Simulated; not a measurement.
# Zn2Co4O8, PBE +U: a self-consistent calculation at fixed positions

Program: an electronic-structure code (development build), plane waves with its own PAW datasets. The cell is a known structure type with other elements put in, at an estimated volume. It was generated, and needn't be a real material.

## Input

Lengths are in Å, energies in eV and positions fractional. Keys for the starting density, mixing and convergence are left out.

```yaml
crystal:
  lattice:
    - [0.0, 4.13270601, 4.13270601]
    - [4.13270601, 0.0, 4.13270601]
    - [4.13270601, 4.13270601, 0.0]
  atoms:
    - { symbol: Zn, position: [0.125, 0.125, 0.125] }
    - { symbol: Zn, position: [0.875, 0.875, 0.875] }
    - { symbol: Co, position: [0.5, 0.5, 0.5] }
    - { symbol: Co, position: [0.0, 0.5, 0.5] }
    - { symbol: Co, position: [0.5, 0.5, 0.0] }
    - { symbol: Co, position: [0.5, 0.0, 0.5] }
    - { symbol: O, position: [0.2611, 0.2611, 0.2611] }
    - { symbol: O, position: [0.2833, 0.7389, 0.7389] }
    - { symbol: O, position: [0.2611, 0.2611, 0.7167] }
    - { symbol: O, position: [0.7389, 0.2833, 0.7389] }
    - { symbol: O, position: [0.7167, 0.2611, 0.2611] }
    - { symbol: O, position: [0.7389, 0.7389, 0.7389] }
    - { symbol: O, position: [0.2611, 0.7167, 0.2611] }
    - { symbol: O, position: [0.7389, 0.7389, 0.2833] }
kpoints:
  mp_grid: { grid: [4, 4, 4], shift: [0.0, 0.0, 0.0] }
magnetization:
  spin_polarized: true
scf:
  occupations: { method: fermi_dirac }
hamiltonian:
  pseudopotentials: { kind: paw }
  xc: pbe
  hubbard:
    projectors: all-electron-ortho-atomic
    sites: [{ species: Co, l: d, u_eff: 4.23 }]
basis:
  ecutwfc: 420
```

## Result

- Free energy: -31670.5474 eV per cell, -2262.1820 eV per atom (its zero depends on the PAW datasets)
- Energy extrapolated to zero smearing: -31670.5474 eV per cell
- Valence electrons: 140
- k-points at the start of the run: 8
- Spin: collinear, with every site's spin moment under 0.01 μB

Electrons near each atom are the smooth valence density's integral over a sphere (radii in Å: Zn 1.40, Co 1.39, O 0.95). The spheres may overlap, only waves up to 11 Å⁻¹ are summed, and the values aren't ionic charges.

| Atom | Electrons |
|---|---|
| Zn 1 | 11.85 |
| Zn 2 | 11.85 |
| Co 3 | 17.29 |
| Co 4 | 17.29 |
| Co 5 | 17.29 |
| Co 6 | 17.29 |
| O 7 | 5.68 |
| O 8 | 5.68 |
| O 9 | 5.68 |
| O 10 | 5.68 |
| O 11 | 5.68 |
| O 12 | 5.68 |
| O 13 | 5.68 |
| O 14 | 5.68 |

Long-wave Fourier components of the smooth valence density, as its integral over the cell times exp(-iG·r), in electrons:

| h k l | d, Å | Re | Im |
|---|---|---|---|
| 0 0 1 | 4.772 | -19.7 | 0.00 |
| 0 1 0 | 4.772 | -19.7 | 0.00 |
| 1 0 0 | 4.772 | -19.7 | 0.00 |
| 1 1 1 | 4.772 | 19.7 | 0.00 |
| 0 1 -1 | 2.922 | 17.2 | 0.00 |
| 1 0 -1 | 2.922 | 17.2 | 0.00 |
| 1 1 2 | 2.922 | -17.2 | 0.00 |
| 1 2 1 | 2.922 | -17.2 | 0.00 |
| 1 -1 0 | 2.922 | 17.2 | 0.00 |
| 2 1 1 | 2.922 | -17.2 | 0.00 |
| 0 1 2 | 2.492 | -32.1 | 0.00 |
| 0 2 1 | 2.492 | -32.1 | 0.00 |
| 1 0 2 | 2.492 | -32.1 | 0.00 |
| 1 1 -1 | 2.492 | 32.1 | 0.00 |

This state isn't known to be the ground state.
